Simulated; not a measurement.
# Na3SO4F, r2SCAN: a self-consistent calculation at fixed positions

Program: an electronic-structure code (development build), plane waves with its own PAW datasets. The cell matches entry 9000296 of the Crystallography Open Database, at 0.982 times its volume per atom.

## Input

Lengths are in Å, energies in eV and positions fractional. Keys for the starting density, mixing and convergence are left out.

```yaml
crystal:
  lattice:
    - [4.817152, 0.0, 0.0]
    - [-0.151314, 4.814776, 0.0]
    - [-0.151314, -0.156145, 4.812241]
  atoms:
    - { symbol: Na, position: [0.5, 0.5, 0.0] }
    - { symbol: Na, position: [0.0, 0.5, 0.5] }
    - { symbol: Na, position: [0.5, 0.0, 0.5] }
    - { symbol: S, position: [0.496, 0.496, 0.496] }
    - { symbol: O, position: [0.315, 0.315, 0.315] }
    - { symbol: O, position: [0.671, 0.671, 0.325] }
    - { symbol: O, position: [0.325, 0.671, 0.671] }
    - { symbol: O, position: [0.671, 0.325, 0.671] }
    - { symbol: F, position: [0.0, 0.0, 0.0] }
kpoints:
  mp_grid: { grid: [4, 4, 4], shift: [0.0, 0.0, 0.0] }
magnetization:
  spin_polarized: false
scf:
  occupations: { method: methfessel_paxton, width: 0.0839 }
  lower_state_search: "off"
hamiltonian:
  pseudopotentials: { kind: paw }
  xc: r2scan
basis:
  ecutwfc: 500
```

## Result

- Free energy: -8454.0457 eV per cell, -939.3384 eV per atom (its zero depends on the PAW datasets)
- Energy extrapolated to zero smearing: -8454.0457 eV per cell
- Valence electrons: 64
- k-points at the start of the run: 13
- Spin: not polarised

Electrons near each atom are the smooth valence density's integral over a sphere (radii in Å: Na 1.40, S 1.32, O 0.95, F 0.96). The spheres may overlap, only waves up to 11 Å⁻¹ are summed, and the values aren't ionic charges.

| Atom | Electrons |
|---|---|
| Na 1 | 9.51 |
| Na 2 | 9.51 |
| Na 3 | 9.51 |
| S 4 | 10.81 |
| O 5 | 6.08 |
| O 6 | 6.10 |
| O 7 | 6.10 |
| O 8 | 6.10 |
| F 9 | 6.66 |

Long-wave Fourier components of the smooth valence density, as the integral over the cell of the density times exp(-iG·r), in electrons:

| h k l | d, Å | Re | Im |
|---|---|---|---|
| 0 1 0 | 4.812 | -14.8 | -0.36 |
| 1 0 0 | 4.812 | -14.8 | -0.36 |
| 0 0 1 | 4.812 | -14.8 | -0.36 |
| 1 0 -1 | 3.459 | 6.10 | 0.00 |
| 1 -1 0 | 3.459 | 6.10 | 0.00 |
| 0 1 -1 | 3.459 | 6.10 | 0.00 |
| 0 1 1 | 3.349 | 5.43 | -0.14 |
| 1 0 1 | 3.349 | 5.43 | -0.14 |
| 1 1 0 | 3.349 | 5.43 | -0.14 |
| 1 1 -1 | 2.809 | 21.5 | -12.3 |
| 1 -1 -1 | 2.809 | 21.5 | 12.3 |
| 1 -1 1 | 2.809 | 21.5 | -12.3 |
| 1 1 1 | 2.692 | 20.2 | 12.3 |
| 0 2 0 | 2.406 | 15.4 | -0.44 |

This state isn't known to be the ground state.
